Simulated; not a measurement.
# PbS4Cd, PBEsol with spin-orbit coupling: a self-consistent calculation at fixed positions

Program: an electronic-structure code (development build), plane waves with its own PAW datasets. The cell is a known structure type with other elements put in, at an estimated volume. It was generated, and needn't be a real material.

## Input

Lengths are in Å, energies in eV and positions fractional. Keys for the starting density, mixing and convergence are left out.

```yaml
crystal:
  lattice:
    - [0.0, 0.0, 4.392367]
    - [5.822676, -5.822676, 2.196184]
    - [5.822676, 5.822676, -2.196184]
  atoms:
    - { symbol: Pb, position: [0.0, 0.0, 0.0] }
    - { symbol: S, position: [0.424, 0.014, 0.282] }
    - { symbol: S, position: [0.562, 0.282, 0.986] }
    - { symbol: S, position: [0.156, 0.986, 0.718] }
    - { symbol: S, position: [0.858, 0.718, 0.014] }
    - { symbol: Cd, position: [0.75, 0.5, 0.5] }
kpoints:
  mp_grid: { grid: [5, 3, 3], shift: [0.5, 0.5, 0.5] }
magnetization:
  noncollinear: true
  spin_orbit: true
scf:
  occupations: { method: fermi_dirac }
hamiltonian:
  pseudopotentials: { kind: paw_fr }
  xc: pbesol
basis:
  ecutwfc: 420
```

## Result

- Free energy: -23511.4195 eV per cell, -3918.5699 eV per atom (its zero depends on the PAW datasets)
- Energy extrapolated to zero smearing: -23511.1704 eV per cell
- Valence electrons: 58
- k-points at the start of the run: 23
- Spin: spinor wavefunctions, with every site's spin moment under 0.01 μB

Electrons near each atom are the smooth valence density's integral over a sphere (radii in Å: Pb 1.40, S 1.32, Cd 1.40). The spheres may overlap, only waves up to 11 Å⁻¹ are summed, and the values aren't ionic charges.

| Atom | Electrons |
|---|---|
| Pb 1 | 11.92 |
| S 2 | 4.87 |
| S 3 | 4.87 |
| S 4 | 4.87 |
| S 5 | 4.87 |
| Cd 6 | 18.48 |

Long-wave Fourier components of the smooth valence density, as its integral over the cell times exp(-iG·r), in electrons:

| h k l | d, Å | Re | Im |
|---|---|---|---|
| 0 0 1 | 8.235 | 2.48 | 0.00 |
| 0 1 0 | 8.235 | 2.48 | 0.00 |
| 0 1 1 | 5.823 | 25.1 | 0.00 |
| 0 1 -1 | 5.823 | 25.1 | 0.00 |
| 0 0 2 | 4.117 | 25.8 | 0.00 |
| 0 2 0 | 4.117 | 25.8 | 0.00 |
| 1 0 0 | 4.110 | 7.18 | 15.3 |
| 1 0 -1 | 4.110 | 7.18 | -15.3 |
| 1 1 0 | 4.110 | 7.18 | -15.3 |
| 1 1 -1 | 4.110 | 7.18 | 15.3 |
| 0 1 -2 | 3.683 | -15.2 | 0.00 |
| 0 2 -1 | 3.683 | -12.4 | 0.00 |
| 0 1 2 | 3.683 | -12.4 | 0.00 |
| 0 2 1 | 3.683 | -15.2 | 0.00 |

A later search on this cell and these settings reached a state 58 meV per atom lower, so the state above isn't the ground state.
